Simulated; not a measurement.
# O4Mn2, PBE: a self-consistent calculation at fixed positions

Program: an electronic-structure code (development build), plane waves with its own PAW datasets. The cell is a known structure type with other elements put in, at an estimated volume. It was generated, and needn't be a real material.

## Input

Lengths are in Å, energies in eV and positions fractional. Keys for the starting density, mixing and convergence are left out.

```yaml
crystal:
  lattice:
    - [4.549032, 0.0, 0.0]
    - [0.0, 4.549032, 0.0]
    - [0.0, 0.0, 2.892367]
  atoms:
    - { symbol: O, position: [0.3, 0.3, 0.0] }
    - { symbol: O, position: [0.2, 0.8, 0.5] }
    - { symbol: O, position: [0.7, 0.7, 0.0] }
    - { symbol: O, position: [0.8, 0.2, 0.5] }
    - { symbol: Mn, position: [0.0, 0.0, 0.0], spin: 4.5, spin_axis: [1.0, 0.0, 0.0] }
    - { symbol: Mn, position: [0.5, 0.5, 0.5], spin: 4.5, spin_axis: [-0.5, 0.86602, 0.0] }
kpoints:
  mp_grid: { grid: [4, 4, 6], shift: [0.0, 0.0, 0.5] }
magnetization:
  noncollinear: true
  spin_orbit: false
scf:
  occupations: { method: fermi_dirac, width: 0.0798 }
hamiltonian:
  pseudopotentials: { kind: paw }
  xc: pbe
basis:
  ecutwfc: 420
```

## Result

- Free energy: -10067.4440 eV per cell, -1677.9073 eV per atom (its zero depends on the PAW datasets)
- Energy extrapolated to zero smearing: -10067.4312 eV per cell
- Valence electrons: 54
- k-points at the start of the run: 18
- Spin: spinor wavefunctions
- Total spin moment of the cell: about (0.0, 0.0, 0.0) μB

Electrons near each atom are the smooth valence density's integral over a sphere (radii in Å: O 0.95, Mn 1.40). The spheres may overlap, only waves up to 11 Å⁻¹ are summed, and the values aren't ionic charges. The spin moments are the program's own, under a smooth weight round each atom that overlaps its neighbours', so an atom can show some of a neighbour's spin and they needn't add up to the total.

| Atom | Electrons | Spin moment (x, y, z), μB |
|---|---|---|
| O 1 | 5.66 | -0.14, 0.08, 0.00 |
| O 2 | 5.66 | 0.14, -0.08, 0.00 |
| O 3 | 5.66 | -0.14, 0.08, 0.00 |
| O 4 | 5.66 | 0.14, -0.08, 0.00 |
| Mn 5 | 15.44 | 2.09, -1.21, 0.00 |
| Mn 6 | 15.44 | -2.09, 1.21, 0.00 |

Long-wave Fourier components of the smooth valence density, as its integral over the cell times exp(-iG·r), in electrons:

| h k l | d, Å | Re | Im |
|---|---|---|---|
| 1 1 0 | 3.217 | 22.8 | 0.00 |
| 1 -1 0 | 3.217 | 22.8 | 0.00 |
| 0 1 1 | 2.441 | 13.1 | 0.00 |
| 0 1 -1 | 2.441 | 13.1 | 0.00 |
| 1 0 1 | 2.441 | 13.1 | 0.00 |
| 1 0 -1 | 2.441 | 13.1 | 0.00 |
| 0 2 0 | 2.275 | 5.49 | 0.00 |
| 2 0 0 | 2.275 | 5.49 | 0.00 |
| 1 1 1 | 2.151 | -11.9 | 0.00 |
| 1 1 -1 | 2.151 | -11.9 | 0.00 |
| 1 -1 1 | 2.151 | 11.9 | 0.00 |
| 1 -1 -1 | 2.151 | 11.9 | 0.00 |
| 1 2 0 | 2.034 | 6.89 | 0.00 |
| 1 -2 0 | 2.034 | -6.89 | 0.00 |

This state isn't known to be the ground state.
